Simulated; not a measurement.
# Cr4As2, RPBE: a self-consistent calculation at fixed positions

Program: an electronic-structure code (development build), plane waves with its own PAW datasets. The cell is strained, with displaced atoms. It was generated, and needn't be a real material.

## Input

Lengths are in Å, energies in eV and positions fractional. Keys for the starting density, mixing and convergence are left out.

```yaml
crystal:
  lattice:
    - [3.610887, 0.008407, -0.002731]
    - [0.008407, 3.663809, -0.011648]
    - [-0.004823, -0.02057, 6.393217]
  atoms:
    - { symbol: Cr, position: [0.024611, 0.992324, 0.028839] }
    - { symbol: Cr, position: [0.503082, 0.530156, 0.983597] }
    - { symbol: Cr, position: [0.504137, 0.991023, 0.691132] }
    - { symbol: Cr, position: [0.014238, 0.571979, 0.340476] }
    - { symbol: As, position: [0.554017, 0.980249, 0.241793] }
    - { symbol: As, position: [0.011755, 0.436377, 0.735018] }
kpoints:
  mp_grid: { grid: [5, 5, 3], shift: [0.5, 0.0, 0.0] }
magnetization:
  spin_polarized: false
scf:
  occupations: { method: fermi_dirac }
  lower_state_search: "off"
hamiltonian:
  pseudopotentials: { kind: paw }
  xc: rpbe
basis:
  ecutwfc: 420
```

## Result

- Free energy: -23251.0961 eV per cell, -3875.1827 eV per atom (its zero depends on the PAW datasets)
- Energy extrapolated to zero smearing: -23250.9490 eV per cell
- Valence electrons: 86
- k-points at the start of the run: 38
- Spin: not polarised

Electrons near each atom are the smooth valence density's integral over a sphere (radii in Å: Cr 1.40, As 1.40). The spheres may overlap, only waves up to 11 Å⁻¹ are summed, and the values aren't ionic charges.

| Atom | Electrons |
|---|---|
| Cr 1 | 14.12 |
| Cr 2 | 13.98 |
| Cr 3 | 13.41 |
| Cr 4 | 13.41 |
| As 5 | 14.80 |
| As 6 | 14.56 |

Long-wave Fourier components of the smooth valence density, as the integral over the cell of the density times exp(-iG·r), in electrons:

| h k l | d, Å | Re | Im |
|---|---|---|---|
| 0 0 1 | 6.393 | 13.2 | 0.11 |
| 0 1 0 | 3.664 | 2.05 | 4.78 |
| 1 0 0 | 3.611 | 0.45 | 0.82 |
| 0 0 2 | 3.197 | -13.3 | -2.24 |
| 0 1 -1 | 3.188 | -5.67 | 6.48 |
| 0 1 1 | 3.170 | 11.1 | -5.88 |
| 1 0 -1 | 3.146 | -6.39 | -0.75 |
| 1 0 1 | 3.142 | -0.43 | -0.61 |
| 1 1 0 | 2.578 | -16.3 | 0.50 |
| 1 -1 0 | 2.566 | -15.6 | 5.55 |
| 0 1 -2 | 2.416 | -0.22 | 17.8 |
| 0 1 2 | 2.401 | -7.31 | -13.3 |
| 1 1 -1 | 2.395 | 13.9 | -2.22 |
| 1 0 -2 | 2.395 | 1.26 | -10.2 |

This state isn't known to be the ground state. Spin polarisation was switched off, and a magnetic state may lie much lower.
